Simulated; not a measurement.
# Pd2Bi4, a composed functional: a self-consistent calculation at fixed positions

Program: an electronic-structure code (development build), plane waves with its own PAW datasets. The cell is a known structure type with other elements put in, then strained and with its atoms displaced. It was generated, and needn't be a real material.

## Input

Lengths are in Å, energies in eV and positions fractional. Keys for the starting density, mixing and convergence are left out.

```yaml
crystal:
  lattice:
    - [6.7e-05, 4.070518, -0.019109]
    - [6.418633, -2.035153, 0.051446]
    - [1.017843, 0.025607, -5.419576]
  atoms:
    - { symbol: Pd, position: [0.243456, 0.455679, 0.652619] }
    - { symbol: Pd, position: [0.777111, 0.523408, 0.34198] }
    - { symbol: Bi, position: [0.438652, 0.850919, 0.313504] }
    - { symbol: Bi, position: [0.606378, 0.174544, 0.695206] }
    - { symbol: Bi, position: [0.161644, 0.319134, 0.203478] }
    - { symbol: Bi, position: [0.83685, 0.674113, 0.825508] }
kpoints:
  mp_grid: { grid: [5, 3, 4], shift: [0.0, 0.5, 0.0] }
magnetization:
  spin_polarized: false
scf:
  occupations: { method: fermi_dirac }
  lower_state_search: "off"
hamiltonian:
  pseudopotentials: { kind: paw }
  xc: { exchange: rpw86, correlation: lyp }
basis:
  ecutwfc: 420
```

## Result

- Free energy: -63892.9391 eV per cell, -10648.8232 eV per atom (its zero depends on the PAW datasets)
- Energy extrapolated to zero smearing: -63892.8985 eV per cell
- Valence electrons: 96
- k-points at the start of the run: 31
- Spin: not polarised

Electrons near each atom are the smooth valence density's integral over a sphere (radii in Å: Pd 1.40, Bi 1.40). The spheres may overlap, only waves up to 11 Å⁻¹ are summed, and the values aren't ionic charges.

| Atom | Electrons |
|---|---|
| Pd 1 | 17.67 |
| Pd 2 | 17.70 |
| Bi 3 | 12.87 |
| Bi 4 | 12.97 |
| Bi 5 | 13.00 |
| Bi 6 | 12.92 |

Long-wave Fourier components of the smooth valence density, as its integral over the cell times exp(-iG·r), in electrons:

| h k l | d, Å | Re | Im |
|---|---|---|---|
| 0 1 0 | 6.316 | -29.4 | -3.38 |
| 0 0 1 | 5.426 | -17.3 | -0.87 |
| 0 1 1 | 4.534 | 12.5 | 1.87 |
| 1 -1 0 | 3.876 | -3.93 | 0.51 |
| 1 0 0 | 3.872 | -3.69 | 2.26 |
| 0 1 -1 | 3.795 | 3.91 | 2.95 |
| 1 0 1 | 3.251 | 6.25 | 0.40 |
| 1 -1 -1 | 3.224 | 6.82 | -3.43 |
| 0 2 0 | 3.158 | 4.46 | 3.66 |
| 1 -1 1 | 3.088 | 7.20 | -0.43 |
| 1 0 -1 | 3.061 | 7.44 | 1.80 |
| 0 2 1 | 2.969 | 3.57 | -6.21 |
| 1 -2 0 | 2.929 | -23.3 | 1.98 |
| 1 1 0 | 2.924 | -22.9 | -0.31 |

This state isn't known to be the ground state.
